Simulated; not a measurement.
# Nb8N8, a composed functional: a self-consistent calculation at fixed positions

Program: an electronic-structure code (development build), plane waves with its own PAW datasets. The cell is a slab in vacuum. It was generated, and needn't be a real material.

## Input

Lengths are in Å, energies in eV and positions fractional. Keys for the starting density, mixing and convergence are left out.

```yaml
crystal:
  lattice:
    - [3.178712, 0.0, 0.0]
    - [1.528528, 2.771339, 0.0]
    - [0.0, 0.0, 28.930853]
  atoms:
    - { symbol: Nb, position: [0.570015, 0.598607, 0.020596] }
    - { symbol: Nb, position: [0.967719, 0.910236, 0.111846] }
    - { symbol: Nb, position: [0.34598, 0.229428, 0.191271] }
    - { symbol: Nb, position: [0.68378, 0.551803, 0.281088] }
    - { symbol: Nb, position: [0.007152, 0.981083, 0.369615] }
    - { symbol: Nb, position: [0.378333, 0.332698, 0.454686] }
    - { symbol: Nb, position: [0.687138, 0.635468, 0.539364] }
    - { symbol: Nb, position: [0.014152, 0.014107, 0.627001] }
    - { symbol: "N", position: [0.29719, 0.231794, 0.07003] }
    - { symbol: "N", position: [0.600724, 0.616736, 0.151084] }
    - { symbol: "N", position: [0.969331, 0.944402, 0.233591] }
    - { symbol: "N", position: [0.363463, 0.277345, 0.331242] }
    - { symbol: "N", position: [0.63918, 0.635977, 0.40235] }
    - { symbol: "N", position: [0.036912, 0.946877, 0.497274] }
    - { symbol: "N", position: [0.342419, 0.27235, 0.589708] }
    - { symbol: "N", position: [0.720306, 0.695489, 0.673867] }
kpoints:
  mp_grid: { grid: [6, 6, 1], shift: [0.0, 0.0, 0.0] }
magnetization:
  spin_polarized: false
scf:
  occupations: { method: fermi_dirac }
  lower_state_search: "off"
hamiltonian:
  pseudopotentials: { kind: paw }
  xc:
    exchange: { pbe: { weight: 1.0, kappa: 0.985, mu: 0.2357 } }
    correlation: { pbe: { weight: 1.0, beta: 0.0406 } }
basis:
  ecutwfc: 420
```

## Result

- Free energy: -39709.2281 eV per cell, -2481.8268 eV per atom (its zero depends on the PAW datasets)
- Energy extrapolated to zero smearing: -39709.0717 eV per cell
- Valence electrons: 144
- k-points at the start of the run: 20
- Spin: not polarised

Electrons near each atom are the smooth valence density's integral over a sphere (radii in Å: Nb 1.40, N 1.02). The spheres may overlap, only waves up to 11 Å⁻¹ are summed, and the values aren't ionic charges.

| Atom | Electrons |
|---|---|
| Nb 1 | 11.15 |
| Nb 2 | 11.81 |
| Nb 3 | 11.85 |
| Nb 4 | 11.48 |
| Nb 5 | 12.05 |
| Nb 6 | 11.63 |
| Nb 7 | 11.58 |
| Nb 8 | 11.65 |
| N 9 | 4.97 |
| N 10 | 5.19 |
| N 11 | 5.02 |
| N 12 | 5.06 |
| N 13 | 5.16 |
| N 14 | 5.07 |
| N 15 | 5.09 |
| N 16 | 4.57 |

Long-wave Fourier components of the smooth valence density, as its integral over the cell times exp(-iG·r), in electrons:

| h k l | d, Å | Re | Im |
|---|---|---|---|
| 0 0 1 | 28.931 | -28.0 | -46.6 |
| 0 0 2 | 14.465 | 13.7 | -27.4 |
| 0 0 3 | 9.644 | 4.00 | -2.01 |
| 0 0 4 | 7.233 | -9.10 | -6.05 |
| 0 0 5 | 5.786 | 6.46 | -7.24 |
| 0 0 6 | 4.822 | 7.80 | -0.85 |
| 0 0 7 | 4.133 | -2.89 | -2.63 |
| 0 0 8 | 3.616 | 8.60 | -6.85 |
| 0 0 9 | 3.215 | 1.83 | -2.39 |
| 0 0 10 | 2.893 | 1.93 | -1.04 |
| 1 0 0 | 2.783 | -3.68 | 4.16 |
| 0 1 0 | 2.771 | 0.30 | 2.23 |
| 1 0 1 | 2.771 | -5.70 | 2.74 |
| 1 0 -1 | 2.771 | -2.44 | -5.15 |

This state isn't known to be the ground state.
